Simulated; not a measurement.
# Ge4Mg8, a composed functional: a self-consistent calculation at fixed positions

Program: an electronic-structure code (development build), plane waves with its own PAW datasets. The cell is strained, with displaced atoms. It was generated, and needn't be a real material.

## Input

Lengths are in Å, energies in eV and positions fractional. Keys for the starting density, mixing and convergence are left out.

```yaml
crystal:
  lattice:
    - [-3.134142, 3.035538, 6.323332]
    - [3.160444, -3.190594, 6.41401]
    - [3.235291, 3.201063, -0.032188]
  atoms:
    - { symbol: Ge, position: [0.000972, 0.97946, 0.979876] }
    - { symbol: Ge, position: [0.020075, 0.476481, 0.518278] }
    - { symbol: Ge, position: [0.51961, 0.994533, 0.494858] }
    - { symbol: Ge, position: [0.520805, 0.496512, 0.992881] }
    - { symbol: Mg, position: [0.112539, 0.128046, 0.517392] }
    - { symbol: Mg, position: [0.127769, 0.615323, 0.994617] }
    - { symbol: Mg, position: [0.627373, 0.117768, 0.038268] }
    - { symbol: Mg, position: [0.632337, 0.63899, 0.519633] }
    - { symbol: Mg, position: [0.362421, 0.383202, 0.499612] }
    - { symbol: Mg, position: [0.396096, 0.868324, 0.002316] }
    - { symbol: Mg, position: [0.887405, 0.354655, 0.981925] }
    - { symbol: Mg, position: [0.886703, 0.865533, 0.470814] }
kpoints:
  mp_grid: { grid: [3, 3, 4], shift: [0.0, 0.5, 0.5] }
magnetization:
  spin_polarized: false
scf:
  occupations: { method: fermi_dirac }
  lower_state_search: "off"
hamiltonian:
  pseudopotentials: { kind: paw }
  xc: { exchange: r2scan, correlation: pbe }
basis:
  ecutwfc: 500
```

## Result

- Free energy: -32625.0102 eV per cell, -2718.7508 eV per atom (its zero depends on the PAW datasets)
- Energy extrapolated to zero smearing: -32625.0094 eV per cell
- Valence electrons: 136
- k-points at the start of the run: 18
- Spin: not polarised

Electrons near each atom are the smooth valence density's integral over a sphere (radii in Å: Ge 1.40, Mg 1.40). The spheres may overlap, only waves up to 11 Å⁻¹ are summed, and the values aren't ionic charges.

| Atom | Electrons |
|---|---|
| Ge 1 | 13.17 |
| Ge 2 | 13.24 |
| Ge 3 | 13.19 |
| Ge 4 | 13.12 |
| Mg 5 | 8.93 |
| Mg 6 | 8.93 |
| Mg 7 | 8.94 |
| Mg 8 | 8.92 |
| Mg 9 | 8.94 |
| Mg 10 | 8.88 |
| Mg 11 | 8.95 |
| Mg 12 | 8.97 |

Long-wave Fourier components of the smooth valence density, as its integral over the cell times exp(-iG·r), in electrons:

| h k l | d, Å | Re | Im |
|---|---|---|---|
| 0 1 0 | 7.339 | 0.28 | 0.45 |
| 1 0 0 | 7.200 | 1.50 | 1.81 |
| 1 1 0 | 6.367 | -1.90 | 1.17 |
| 0 0 1 | 4.551 | -0.08 | 2.53 |
| 1 -1 0 | 4.426 | 0.48 | 7.06 |
| 1 0 -1 | 3.877 | -3.28 | -1.98 |
| 0 1 1 | 3.869 | 0.58 | -2.69 |
| 0 1 -1 | 3.866 | -0.06 | 5.16 |
| 1 2 0 | 3.858 | -0.51 | 2.83 |
| 1 0 1 | 3.817 | 0.29 | 5.50 |
| 2 1 0 | 3.797 | 3.92 | 3.06 |
| 1 1 -1 | 3.728 | 38.0 | -1.77 |
| 1 1 1 | 3.677 | 48.5 | 0.17 |
| 0 2 0 | 3.669 | 40.0 | 7.08 |

This state isn't known to be the ground state.
